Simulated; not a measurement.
# AuDy2Si4Al6, PBE: a self-consistent calculation at fixed positions

Program: an electronic-structure code (development build), plane waves with its own PAW datasets. The cell is strained, with displaced atoms. It was generated, and needn't be a real material.

## Input

Lengths are in Å, energies in eV and positions fractional. Keys for the starting density, mixing and convergence are left out.

```yaml
crystal:
  lattice:
    - [4.053105, 0.006801, 0.002841]
    - [-2.020663, 3.546887, -0.001689]
    - [-2.013223, 1.17879, 16.338432]
  atoms:
    - { symbol: Au, position: [0.027643, 0.05357, 0.988141] }
    - { symbol: Dy, position: [0.45037, 0.538824, 0.301543] }
    - { symbol: Dy, position: [0.551754, 0.435474, 0.723113] }
    - { symbol: Si, position: [0.104774, 0.868797, 0.387959] }
    - { symbol: Si, position: [0.794979, 0.065121, 0.599003] }
    - { symbol: Si, position: [0.80062, 0.322019, 0.215284] }
    - { symbol: Si, position: [0.21648, 0.640009, 0.788406] }
    - { symbol: Al, position: [0.704064, 0.280688, 0.059475] }
    - { symbol: Al, position: [0.34646, 0.713956, 0.952283] }
    - { symbol: Al, position: [0.089938, 0.009533, 0.155683] }
    - { symbol: Al, position: [0.981605, 0.041326, 0.840019] }
    - { symbol: Al, position: [0.855991, 0.112969, 0.450009] }
    - { symbol: Al, position: [0.17542, 0.82629, 0.561169] }
kpoints:
  mp_grid: { grid: [5, 5, 2], shift: [0.0, 0.5, 0.0] }
magnetization:
  spin_polarized: false
scf:
  occupations: { method: fermi_dirac }
  lower_state_search: "off"
hamiltonian:
  pseudopotentials: { kind: paw }
  xc: pbe
basis:
  ecutwfc: 420
```

## Result

- Free energy: -40121.4841 eV per cell, -3086.2680 eV per atom (its zero depends on the PAW datasets)
- Energy extrapolated to zero smearing: -40120.7519 eV per cell
- Valence electrons: 93
- k-points at the start of the run: 26
- Spin: not polarised

Electrons near each atom are the smooth valence density's integral over a sphere (radii in Å: Au 1.40, Dy 1.40, Si 1.40, Al 1.40). The spheres may overlap, only waves up to 11 Å⁻¹ are summed, and the values aren't ionic charges.

| Atom | Electrons |
|---|---|
| Au 1 | 18.40 |
| Dy 2 | 18.20 |
| Dy 3 | 18.27 |
| Si 4 | 3.63 |
| Si 5 | 3.60 |
| Si 6 | 3.62 |
| Si 7 | 3.94 |
| Al 8 | 2.35 |
| Al 9 | 2.51 |
| Al 10 | 2.21 |
| Al 11 | 2.51 |
| Al 12 | 2.34 |
| Al 13 | 2.30 |

Long-wave Fourier components of the smooth valence density, as its integral over the cell times exp(-iG·r), in electrons:

| h k l | d, Å | Re | Im |
|---|---|---|---|
| 0 0 1 | 16.340 | 7.89 | 1.90 |
| 0 0 2 | 8.170 | -13.7 | 7.40 |
| 0 0 3 | 5.447 | 33.3 | -1.47 |
| 0 0 4 | 4.085 | 28.1 | -1.87 |
| 0 1 0 | 3.541 | -10.8 | -6.31 |
| 1 0 0 | 3.516 | -9.21 | -1.90 |
| 0 1 1 | 3.514 | 22.5 | -4.42 |
| 1 -1 -1 | 3.506 | -5.86 | 1.54 |
| 1 0 -1 | 3.489 | 23.8 | -2.11 |
| 1 -1 0 | 3.480 | 31.9 | 1.05 |
| 0 1 -1 | 3.410 | 9.26 | -6.00 |
| 1 0 1 | 3.389 | 11.0 | -2.34 |
| 1 -1 -2 | 3.378 | 1.48 | -1.35 |
| 0 1 2 | 3.338 | 30.4 | -3.77 |

This state isn't known to be the ground state.
